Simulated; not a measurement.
# Ge2N4Se8Br2, a composed functional: a self-consistent calculation at fixed positions

Program: an electronic-structure code (development build), plane waves with its own PAW datasets. The cell is a known structure type with other elements put in, then strained and with its atoms displaced. It was generated, and needn't be a real material.

## Input

Lengths are in Å, energies in eV and positions fractional. Keys for the starting density, mixing and convergence are left out.

```yaml
crystal:
  lattice:
    - [-0.001462, 3.766548, 0.005077]
    - [9.782746, -1.887068, -0.005751]
    - [-4.476179, 1.871654, -9.890328]
  atoms:
    - { symbol: Ge, position: [0.35324, 0.117058, 0.437841] }
    - { symbol: Ge, position: [0.679785, 0.900779, 0.57572] }
    - { symbol: "N", position: [0.06313, 0.313206, 0.220611] }
    - { symbol: "N", position: [0.939689, 0.68362, 0.783269] }
    - { symbol: "N", position: [0.324982, 0.691362, 0.089104] }
    - { symbol: "N", position: [0.699559, 0.318703, 0.90508] }
    - { symbol: Se, position: [0.207123, 0.067567, 0.643028] }
    - { symbol: Se, position: [0.806011, 0.908643, 0.338303] }
    - { symbol: Se, position: [0.681158, 0.509316, 0.14945] }
    - { symbol: Se, position: [0.339647, 0.500965, 0.87279] }
    - { symbol: Se, position: [0.455258, 0.129786, 0.2162] }
    - { symbol: Se, position: [0.548458, 0.867707, 0.791463] }
    - { symbol: Se, position: [0.106125, 0.179034, 0.980265] }
    - { symbol: Se, position: [0.921884, 0.827488, 0.020666] }
    - { symbol: Br, position: [0.867406, 0.333355, 0.537559] }
    - { symbol: Br, position: [0.11644, 0.664623, 0.467322] }
kpoints:
  mp_grid: { grid: [5, 2, 2], shift: [0.0, 0.0, 0.0] }
magnetization:
  spin_polarized: false
scf:
  occupations: { method: fermi_dirac, width: 0.0113 }
  lower_state_search: "off"
hamiltonian:
  pseudopotentials: { kind: paw }
  xc:
    exchange: { pbe: { weight: 1.0, kappa: 0.893, mu: 0.2283 } }
    correlation: pbe
basis:
  ecutwfc: 420
```

## Result

- Free energy: -59498.5367 eV per cell, -3718.6585 eV per atom (its zero depends on the PAW datasets)
- Energy extrapolated to zero smearing: -59498.5322 eV per cell
- Valence electrons: 190
- k-points at the start of the run: 12
- Spin: not polarised

Electrons near each atom are the smooth valence density's integral over a sphere (radii in Å: Ge 1.40, N 1.02, Se 1.40, Br 1.40). The spheres may overlap, only waves up to 11 Å⁻¹ are summed, and the values aren't ionic charges.

| Atom | Electrons |
|---|---|
| Ge 1 | 12.88 |
| Ge 2 | 12.98 |
| N 3 | 4.17 |
| N 4 | 4.18 |
| N 5 | 4.20 |
| N 6 | 4.17 |
| Se 7 | 15.13 |
| Se 8 | 14.92 |
| Se 9 | 14.42 |
| Se 10 | 14.47 |
| Se 11 | 14.67 |
| Se 12 | 14.66 |
| Se 13 | 14.49 |
| Se 14 | 14.52 |
| Br 15 | 6.02 |
| Br 16 | 5.99 |

Long-wave Fourier components of the smooth valence density, as its integral over the cell times exp(-iG·r), in electrons:

| h k l | d, Å | Re | Im |
|---|---|---|---|
| 0 0 1 | 9.894 | 12.7 | -1.36 |
| 0 1 0 | 8.914 | 37.0 | 1.77 |
| 0 1 -1 | 8.619 | -18.6 | 0.24 |
| 0 1 1 | 5.578 | -43.6 | 3.40 |
| 0 1 -2 | 5.363 | 3.71 | 0.47 |
| 0 0 2 | 4.947 | 8.41 | -0.64 |
| 0 2 -1 | 4.887 | 1.49 | -0.86 |
| 0 2 0 | 4.457 | 11.5 | 0.67 |
| 0 2 -2 | 4.310 | -8.86 | 1.70 |
| 0 1 2 | 3.724 | -0.35 | -6.46 |
| 1 0 0 | 3.680 | -8.42 | 0.50 |
| 1 -1 1 | 3.679 | -7.66 | 1.38 |
| 0 1 -3 | 3.615 | 12.4 | 0.71 |
| 1 -1 0 | 3.571 | 29.2 | -3.80 |

This state isn't known to be the ground state.
